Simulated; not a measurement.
# W2Al2B2, PBE: a self-consistent calculation at fixed positions

Program: an electronic-structure code (development build), plane waves with its own PAW datasets. The cell is strained, with displaced atoms. It was generated, and needn't be a real material.

## Input

Lengths are in Å, energies in eV and positions fractional. Keys for the starting density, mixing and convergence are left out.

```yaml
crystal:
  lattice:
    - [3.211483, 0.027148, 0.0283]
    - [1.546784, -7.019801, 0.073104]
    - [-0.02742, 0.026302, -3.131515]
  atoms:
    - { symbol: W, position: [0.907984, 0.180765, 0.746071] }
    - { symbol: W, position: [0.092364, 0.823094, 0.251537] }
    - { symbol: Al, position: [0.302644, 0.401229, 0.253119] }
    - { symbol: Al, position: [0.696541, 0.601056, 0.745094] }
    - { symbol: B, position: [0.468319, 0.07497, 0.258683] }
    - { symbol: B, position: [0.53535, 0.933558, 0.758258] }
kpoints:
  mp_grid: { grid: [6, 3, 6], shift: [0.5, 0.0, 0.5] }
magnetization:
  spin_polarized: false
scf:
  occupations: { method: fermi_dirac }
  lower_state_search: "off"
hamiltonian:
  pseudopotentials: { kind: paw }
  xc: pbe
basis:
  ecutwfc: 420
```

## Result

- Free energy: -22158.2296 eV per cell, -3693.0383 eV per atom (its zero depends on the PAW datasets)
- Energy extrapolated to zero smearing: -22158.2063 eV per cell
- Valence electrons: 40
- k-points at the start of the run: 54
- Spin: not polarised

Electrons near each atom are the smooth valence density's integral over a sphere (radii in Å: W 1.40, Al 1.40, B 1.15). The spheres may overlap, only waves up to 11 Å⁻¹ are summed, and the values aren't ionic charges.

| Atom | Electrons |
|---|---|
| W 1 | 12.75 |
| W 2 | 12.71 |
| Al 3 | 2.57 |
| Al 4 | 2.55 |
| B 5 | 3.30 |
| B 6 | 3.28 |

Long-wave Fourier components of the smooth valence density, as its integral over the cell times exp(-iG·r), in electrons:

| h k l | d, Å | Re | Im |
|---|---|---|---|
| 0 1 0 | 7.032 | 11.6 | -0.23 |
| 0 2 0 | 3.516 | -8.15 | 0.14 |
| 1 0 0 | 3.142 | 9.66 | 0.02 |
| 0 0 1 | 3.131 | -0.31 | 0.00 |
| 1 1 0 | 3.119 | 9.96 | -0.06 |
| 0 1 -1 | 2.878 | -11.1 | 0.28 |
| 0 1 1 | 2.842 | 10.8 | 0.04 |
| 1 -1 0 | 2.670 | -3.06 | -0.04 |
| 1 2 0 | 2.628 | -2.53 | 0.14 |
| 0 2 -1 | 2.358 | -6.78 | 0.27 |
| 0 3 0 | 2.344 | -9.57 | 0.33 |
| 0 2 1 | 2.319 | 6.78 | 0.02 |
| 1 1 -1 | 2.233 | -5.43 | 0.09 |
| 1 0 -1 | 2.233 | 5.41 | -0.04 |

This state isn't known to be the ground state.
